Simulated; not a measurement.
# GaS, PBE: a self-consistent calculation at fixed positions

Program: an electronic-structure code (development build), plane waves with its own PAW datasets. The cell is a known structure type with other elements put in, then strained and with its atoms displaced. It was generated, and needn't be a real material.

## Input

Lengths are in Å, energies in eV and positions fractional. Keys for the starting density, mixing and convergence are left out.

```yaml
crystal:
  lattice:
    - [3.134235, -0.035666, -0.004519]
    - [-0.035666, 3.170978, 0.033678]
    - [-0.004519, 0.033678, 3.257135]
  atoms:
    - { symbol: Ga, position: [0.5038, 0.537054, 0.485651] }
    - { symbol: S, position: [0.05133, 0.028125, 0.027149] }
kpoints:
  mp_grid: { grid: [6, 6, 6], shift: [0.5, 0.0, 0.5] }
magnetization:
  spin_polarized: false
scf:
  occupations: { method: fermi_dirac }
  lower_state_search: "off"
hamiltonian:
  pseudopotentials: { kind: paw }
  xc: pbe
basis:
  ecutwfc: 420
```

## Result

- Free energy: -4685.0562 eV per cell, -2342.5281 eV per atom (its zero depends on the PAW datasets)
- Energy extrapolated to zero smearing: -4685.0463 eV per cell
- Valence electrons: 19
- k-points at the start of the run: 108
- Spin: not polarised

Electrons near each atom are the smooth valence density's integral over a sphere (radii in Å: Ga 1.40, S 1.32). The spheres may overlap, only waves up to 11 Å⁻¹ are summed, and the values aren't ionic charges.

| Atom | Electrons |
|---|---|
| Ga 1 | 11.85 |
| S 2 | 5.31 |

Long-wave Fourier components of the smooth valence density, as its integral over the cell times exp(-iG·r), in electrons:

| h k l | d, Å | Re | Im |
|---|---|---|---|
| 0 0 1 | 3.257 | -6.42 | -1.36 |
| 0 1 0 | 3.170 | -6.19 | 1.64 |
| 1 0 0 | 3.134 | -6.56 | -0.68 |
| 0 1 1 | 2.296 | 8.89 | -1.57 |
| 1 0 -1 | 2.261 | 8.84 | -1.06 |
| 1 0 1 | 2.255 | 8.70 | -0.13 |
| 1 -1 0 | 2.254 | 8.70 | 1.38 |
| 0 1 -1 | 2.248 | 8.46 | -2.40 |
| 1 1 0 | 2.204 | 8.27 | -2.47 |
| 1 -1 -1 | 1.868 | -6.03 | -0.77 |
| 1 -1 1 | 1.839 | -5.76 | -2.05 |
| 1 1 1 | 1.836 | -6.04 | 0.79 |
| 1 1 -1 | 1.814 | -5.64 | 2.05 |
| 0 0 2 | 1.628 | 5.84 | 1.01 |

This state isn't known to be the ground state.
